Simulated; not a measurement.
# Sn3Rh3Er3, PBE: a self-consistent calculation at fixed positions

Program: an electronic-structure code (development build), plane waves with its own PAW datasets. The cell is strained, with displaced atoms. It was generated, and needn't be a real material.

## Input

Lengths are in Å, energies in eV and positions fractional. Keys for the starting density, mixing and convergence are left out.

```yaml
crystal:
  lattice:
    - [7.550566, 0.006734, 0.001961]
    - [-3.769451, 6.54337, -0.002485]
    - [0.000969, -0.000858, 3.733814]
  atoms:
    - { symbol: Sn, position: [0.261299, 0.972634, 0.500058] }
    - { symbol: Sn, position: [0.738034, 0.731822, 0.539209] }
    - { symbol: Sn, position: [0.984958, 0.272969, 0.418082] }
    - { symbol: Rh, position: [0.681994, 0.36851, 0.45767] }
    - { symbol: Rh, position: [0.32998, 0.680233, 0.516278] }
    - { symbol: Er, position: [0.612646, 0.998162, 0.105944] }
    - { symbol: Er, position: [0.427205, 0.414696, 0.983702] }
    - { symbol: Er, position: [0.948264, 0.59514, 0.006814] }
    - { symbol: Rh, position: [0.971637, 0.009538, 0.017211] }
kpoints:
  mp_grid: { grid: [3, 3, 5], shift: [0.5, 0.5, 0.0] }
magnetization:
  spin_polarized: false
scf:
  occupations: { method: fermi_dirac }
  lower_state_search: "off"
hamiltonian:
  pseudopotentials: { kind: paw }
  xc: pbe
basis:
  ecutwfc: 420
```

## Result

- Free energy: -73543.9216 eV per cell, -8171.5468 eV per atom (its zero depends on the PAW datasets)
- Energy extrapolated to zero smearing: -73543.0973 eV per cell
- Valence electrons: 159
- k-points at the start of the run: 23
- Spin: not polarised

Electrons near each atom are the smooth valence density's integral over a sphere (radii in Å: Sn 1.40, Rh 1.40, Er 1.40). The spheres may overlap, only waves up to 11 Å⁻¹ are summed, and the values aren't ionic charges.

| Atom | Electrons |
|---|---|
| Sn 1 | 12.36 |
| Sn 2 | 12.59 |
| Sn 3 | 12.49 |
| Rh 4 | 16.53 |
| Rh 5 | 16.29 |
| Er 6 | 20.22 |
| Er 7 | 20.10 |
| Er 8 | 20.28 |
| Rh 9 | 16.45 |

Long-wave Fourier components of the smooth valence density, as its integral over the cell times exp(-iG·r), in electrons:

| h k l | d, Å | Re | Im |
|---|---|---|---|
| 0 1 0 | 6.547 | -6.31 | 5.15 |
| 1 0 0 | 6.546 | -2.29 | 14.9 |
| 1 -1 0 | 6.536 | -0.83 | -2.87 |
| 1 1 0 | 3.782 | 8.57 | 4.48 |
| 1 -2 0 | 3.776 | -3.03 | 25.6 |
| 2 -1 0 | 3.775 | 5.74 | -9.26 |
| 0 0 1 | 3.734 | 6.30 | -15.1 |
| 0 2 0 | 3.273 | 22.8 | 4.22 |
| 2 0 0 | 3.273 | 12.2 | 13.0 |
| 2 -2 0 | 3.268 | 4.82 | -0.91 |
| 0 1 -1 | 3.244 | 12.0 | 5.32 |
| 1 0 1 | 3.244 | 16.0 | 7.66 |
| 1 -1 1 | 3.243 | 21.1 | 11.2 |
| 1 0 -1 | 3.243 | -2.61 | 7.29 |

This state isn't known to be the ground state.
